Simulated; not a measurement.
# Te2Tm2, a composed functional: a self-consistent calculation at fixed positions

Program: an electronic-structure code (development build), plane waves with its own PAW datasets. The cell matches entry 1540127 of the Crystallography Open Database, at 1.006 times its volume per atom.

## Input

Lengths are in Å, energies in eV and positions fractional. Keys for the starting density, mixing and convergence are left out.

```yaml
crystal:
  lattice:
    - [3.03068631, 3.03068631, 6.06137262]
    - [6.06137262, 3.03068631, 3.03068631]
    - [3.03068631, 6.06137262, 3.03068631]
  atoms:
    - { symbol: Te, position: [0.0, 0.0, 0.0] }
    - { symbol: Te, position: [0.5, 0.5, 0.5] }
    - { symbol: Tm, position: [0.25, 0.25, 0.25], spin: 2.0 }
    - { symbol: Tm, position: [0.75, 0.75, 0.75], spin: 2.0 }
kpoints:
  mp_grid: { grid: [5, 5, 5], shift: [0.0, 0.0, 0.0] }
magnetization:
  spin_polarized: true
scf:
  occupations: { method: cold, width: 0.19 }
hamiltonian:
  pseudopotentials: { kind: paw }
  xc: { exchange: rpw86, correlation: pbe }
basis:
  ecutwfc: 420
```

## Result

- Free energy: -40028.3667 eV per cell, -10007.0917 eV per atom (its zero depends on the PAW datasets)
- Energy extrapolated to zero smearing: -40028.3817 eV per cell
- Valence electrons: 78
- k-points at the start of the run: 19
- Spin: collinear
- Total spin moment of the cell: about 2.3 μB

Electrons near each atom are the smooth valence density's integral over a sphere (radii in Å: Te 1.40, Tm 1.40). The spheres may overlap, only waves up to 11 Å⁻¹ are summed, and the values aren't ionic charges. The spin moments are the program's own, from other spheres that don't overlap.

| Atom | Electrons | Spin moment, μB |
|---|---|---|
| Te 1 | 14.36 | 0.00 |
| Te 2 | 14.36 | 0.00 |
| Tm 3 | 20.92 | 1.20 |
| Tm 4 | 20.92 | 1.20 |

Long-wave Fourier components of the smooth valence density, as its integral over the cell times exp(-iG·r), in electrons:

| h k l | d, Å | Re | Im |
|---|---|---|---|
| 2 2 2 | 3.499 | -12.8 | 0.00 |
| 0 1 1 | 3.499 | -12.8 | 0.00 |
| 1 1 0 | 3.499 | -12.8 | 0.00 |
| 1 0 1 | 3.499 | -12.8 | 0.00 |
| 1 1 2 | 3.031 | 50.8 | 0.00 |
| 1 2 1 | 3.031 | 50.8 | 0.00 |
| 2 1 1 | 3.031 | 50.8 | 0.00 |
| 2 3 3 | 2.143 | 37.9 | 0.00 |
| 3 2 3 | 2.143 | 37.9 | 0.00 |
| 3 3 2 | 2.143 | 37.9 | 0.00 |
| 1 0 -1 | 2.143 | 37.9 | 0.00 |
| 0 1 -1 | 2.143 | 37.9 | 0.00 |
| 1 -1 0 | 2.143 | 37.9 | 0.00 |
| 3 4 3 | 1.828 | -10.8 | 0.00 |

This state isn't known to be the ground state. An open f shell has many self-consistent states, and a run often ends in a higher one.
